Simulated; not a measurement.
# Co2Pd2F10, r2SCAN: a self-consistent calculation at fixed positions

Program: an electronic-structure code (development build), plane waves with its own PAW datasets. The cell is a known structure type with other elements put in, then strained and with its atoms displaced. It was generated, and needn't be a real material.

## Input

Lengths are in Å, energies in eV and positions fractional. Keys for the starting density, mixing and convergence are left out.

```yaml
crystal:
  lattice:
    - [3.59275, 3.766226, 0.009395]
    - [3.581205, -3.755216, 0.0103]
    - [3.233979, 0.005795, -6.690313]
  atoms:
    - { symbol: Co, position: [0.006318, 0.005303, 0.00945] }
    - { symbol: Co, position: [0.984065, 0.999284, 0.484804] }
    - { symbol: Pd, position: [0.496875, 0.514434, 0.000419] }
    - { symbol: Pd, position: [0.488561, 0.511843, 0.494255] }
    - { symbol: F, position: [0.955703, 0.019266, 0.770753] }
    - { symbol: F, position: [0.045572, 0.953076, 0.240864] }
    - { symbol: F, position: [0.304606, 0.291432, 0.379832] }
    - { symbol: F, position: [0.699231, 0.677124, 0.125672] }
    - { symbol: F, position: [0.71388, 0.718799, 0.627264] }
    - { symbol: F, position: [0.282326, 0.300556, 0.898387] }
    - { symbol: F, position: [0.209256, 0.729743, 0.539299] }
    - { symbol: F, position: [0.262419, 0.783209, 0.942548] }
    - { symbol: F, position: [0.834451, 0.264328, 0.437606] }
    - { symbol: F, position: [0.73956, 0.188383, 0.039315] }
kpoints:
  mp_grid: { grid: [4, 4, 3], shift: [0.0, 0.0, 0.5] }
magnetization:
  spin_polarized: false
scf:
  occupations: { method: fermi_dirac, width: 0.1476 }
  lower_state_search: "off"
hamiltonian:
  pseudopotentials: { kind: paw }
  xc: r2scan
basis:
  ecutwfc: 500
```

## Result

- Free energy: -32325.1881 eV per cell, -2308.9420 eV per atom (its zero depends on the PAW datasets)
- Energy extrapolated to zero smearing: -32325.0371 eV per cell
- Valence electrons: 140
- k-points at the start of the run: 26
- Spin: not polarised

Electrons near each atom are the smooth valence density's integral over a sphere (radii in Å: Co 1.39, Pd 1.40, F 0.96). The spheres may overlap, only waves up to 11 Å⁻¹ are summed, and the values aren't ionic charges.

| Atom | Electrons |
|---|---|
| Co 1 | 18.33 |
| Co 2 | 18.32 |
| Pd 3 | 17.33 |
| Pd 4 | 17.15 |
| F 5 | 6.73 |
| F 6 | 6.82 |
| F 7 | 6.72 |
| F 8 | 6.73 |
| F 9 | 6.72 |
| F 10 | 6.74 |
| F 11 | 6.77 |
| F 12 | 6.76 |
| F 13 | 6.85 |
| F 14 | 6.78 |

Long-wave Fourier components of the smooth valence density, as its integral over the cell times exp(-iG·r), in electrons:

| h k l | d, Å | Re | Im |
|---|---|---|---|
| 0 0 1 | 6.699 | 1.94 | -3.76 |
| 1 0 0 | 4.910 | 8.97 | -1.18 |
| 0 1 0 | 4.897 | 6.87 | 3.15 |
| 1 0 1 | 4.780 | -0.68 | -2.12 |
| 0 1 1 | 4.767 | -1.42 | -1.67 |
| 1 -1 0 | 3.761 | 64.4 | 6.14 |
| 1 1 1 | 3.582 | -0.02 | -5.46 |
| 1 0 -1 | 3.456 | -6.80 | 0.69 |
| 0 1 -1 | 3.452 | 9.71 | -0.62 |
| 0 0 2 | 3.350 | 59.1 | 4.75 |
| 1 0 2 | 3.322 | 13.5 | -0.88 |
| 0 1 2 | 3.317 | 13.3 | 0.24 |
| 1 -1 1 | 3.280 | -3.48 | -4.43 |
| 1 -1 -1 | 3.279 | 5.88 | 0.60 |

This state isn't known to be the ground state.
